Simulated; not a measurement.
# Cu2Ag2S2, r2SCAN50: a self-consistent calculation at fixed positions

Program: an electronic-structure code (development build), plane waves with its own PAW datasets. The cell is strained, with displaced atoms. It was generated, and needn't be a real material.

## Input

Lengths are in Å, energies in eV and positions fractional. Keys for the starting density, mixing and convergence are left out.

```yaml
crystal:
  lattice:
    - [2.040252, 3.281907, 0.019566]
    - [2.099063, -3.317983, -0.003973]
    - [-0.030605, -0.028341, -7.794542]
  atoms:
    - { symbol: Cu, position: [0.43118, 0.573806, 0.728753] }
    - { symbol: Cu, position: [0.54622, 0.439106, 0.248135] }
    - { symbol: Ag, position: [0.021558, 0.014668, 0.489113] }
    - { symbol: Ag, position: [0.972, 0.99696, 0.991756] }
    - { symbol: S, position: [0.790896, 0.255565, 0.743644] }
    - { symbol: S, position: [0.228784, 0.790965, 0.247907] }
kpoints:
  mp_grid: { grid: [3, 3, 2], shift: [0, 0, 0] }
magnetization:
  spin_polarized: false
scf:
  occupations: { method: fermi_dirac }
hamiltonian:
  pseudopotentials: { kind: paw }
  xc: r2scan50
basis:
  ecutwfc: 500
```

## Result

The hybrid ran on the mesh above. Its free energy and density were then corrected to a 5×5×3 mesh, by adding the change that an r2SCAN run showed between the two meshes.

- Free energy: -30272.5794 eV per cell, -5045.4299 eV per atom (its zero depends on the PAW datasets)
- Valence electrons: 88
- k-points at the start of the run: 10
- Spin: not polarised

Electrons near each atom are the smooth valence density's integral over a sphere (radii in Å: Cu 1.40, Ag 1.40, S 1.32). The spheres may overlap, only waves up to 11 Å⁻¹ are summed, and the values aren't ionic charges.

| Atom | Electrons |
|---|---|
| Cu 1 | 18.76 |
| Cu 2 | 18.77 |
| Ag 3 | 18.11 |
| Ag 4 | 18.06 |
| S 5 | 5.55 |
| S 6 | 5.57 |

Long-wave Fourier components of the smooth valence density, as the integral over the cell of the density times exp(-iG·r), in electrons:

| h k l | d, Å | Re | Im |
|---|---|---|---|
| 0 0 1 | 7.794 | -2.33 | -0.46 |
| 0 0 2 | 3.897 | -9.88 | -1.48 |
| 0 1 0 | 3.534 | 0.30 | 0.00 |
| 1 0 0 | 3.479 | -0.21 | -1.61 |
| 1 -1 0 | 3.300 | 42.5 | 3.43 |
| 0 1 -1 | 3.222 | 8.35 | 1.13 |
| 0 1 1 | 3.216 | -4.91 | 0.21 |
| 1 0 -1 | 3.189 | -3.06 | 3.83 |
| 1 0 1 | 3.164 | 6.22 | 5.82 |
| 1 -1 -1 | 3.046 | 21.2 | 3.65 |
| 1 -1 1 | 3.030 | -23.5 | -1.87 |
| 0 1 -2 | 2.622 | 45.3 | -7.84 |
| 0 1 2 | 2.615 | 48.3 | 4.70 |
| 1 0 -2 | 2.609 | 48.0 | -4.11 |

This state isn't known to be the ground state.
